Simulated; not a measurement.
# Tl2Au2As2Se6, RPBE: a self-consistent calculation at fixed positions

Program: an electronic-structure code (development build), plane waves with its own PAW datasets. The cell is a known structure type with other elements put in, at an estimated volume, with no exact symmetry. It was generated, and needn't be a real material.

## Input

Lengths are in Å, energies in eV and positions fractional. Keys for the starting density, mixing and convergence are left out.

```yaml
crystal:
  lattice:
    - [5.90378417, 3.52985991, -0.07624706]
    - [6.02748589, -3.74110662, -0.15579449]
    - [-1.6895625, -3.68190103, -7.09757702]
  atoms:
    - { symbol: Tl, position: [0.059681, 0.295868, 0.793283] }
    - { symbol: Tl, position: [0.958931, 0.727259, 0.244608] }
    - { symbol: Au, position: [0.275956, 0.725429, 0.007721] }
    - { symbol: Au, position: [0.74614, 0.239119, 0.989249] }
    - { symbol: As, position: [0.360078, 0.046911, 0.356306] }
    - { symbol: As, position: [0.641287, 0.979218, 0.651997] }
    - { symbol: Se, position: [0.421845, 0.217006, 0.189996] }
    - { symbol: Se, position: [0.573294, 0.786246, 0.796579] }
    - { symbol: Se, position: [0.983635, 0.812149, 0.672451] }
    - { symbol: Se, position: [0.50829, 0.66542, 0.29657] }
    - { symbol: Se, position: [0.003343, 0.178885, 0.296974] }
    - { symbol: Se, position: [0.462045, 0.327932, 0.654551] }
kpoints:
  mp_grid: { grid: [4, 3, 3], shift: [0.5, 0.0, 0.5] }
magnetization:
  spin_polarized: false
scf:
  occupations: { method: fermi_dirac }
  lower_state_search: "off"
hamiltonian:
  pseudopotentials: { kind: paw }
  xc: rpbe
basis:
  ecutwfc: 420
```

## Result

- Free energy: -91815.5851 eV per cell, -7651.2988 eV per atom (its zero depends on the PAW datasets)
- Energy extrapolated to zero smearing: -91815.5807 eV per cell
- Valence electrons: 190
- k-points at the start of the run: 18
- Spin: not polarised

Electrons near each atom are the smooth valence density's integral over a sphere (radii in Å: Tl 1.40, Au 1.40, As 1.40, Se 1.40). The spheres may overlap, only waves up to 11 Å⁻¹ are summed, and the values aren't ionic charges.

| Atom | Electrons |
|---|---|
| Tl 1 | 11.16 |
| Tl 2 | 11.14 |
| Au 3 | 18.14 |
| Au 4 | 17.97 |
| As 5 | 15.19 |
| As 6 | 15.32 |
| Se 7 | 15.38 |
| Se 8 | 15.31 |
| Se 9 | 15.48 |
| Se 10 | 15.41 |
| Se 11 | 15.64 |
| Se 12 | 15.22 |

Long-wave Fourier components of the smooth valence density, as its integral over the cell times exp(-iG·r), in electrons:

| h k l | d, Å | Re | Im |
|---|---|---|---|
| 0 0 1 | 7.089 | 7.43 | -2.32 |
| 0 1 0 | 5.965 | 23.6 | -1.91 |
| 1 0 -1 | 5.861 | 24.9 | 0.28 |
| 1 1 0 | 5.815 | 3.45 | 6.20 |
| 0 1 1 | 5.532 | -24.0 | -0.86 |
| 1 0 0 | 5.320 | -24.3 | -2.63 |
| 1 1 -1 | 5.084 | 50.4 | -0.49 |
| 1 1 1 | 4.074 | 4.85 | -12.2 |
| 1 0 -2 | 3.994 | -5.41 | -6.56 |
| 0 1 -1 | 3.974 | -1.94 | -1.15 |
| 1 -1 -1 | 3.633 | -12.0 | 13.1 |
| 0 1 2 | 3.603 | -10.8 | -4.45 |
| 0 0 2 | 3.545 | -44.5 | -4.93 |
| 1 2 0 | 3.535 | -17.7 | 6.03 |

This state isn't known to be the ground state.
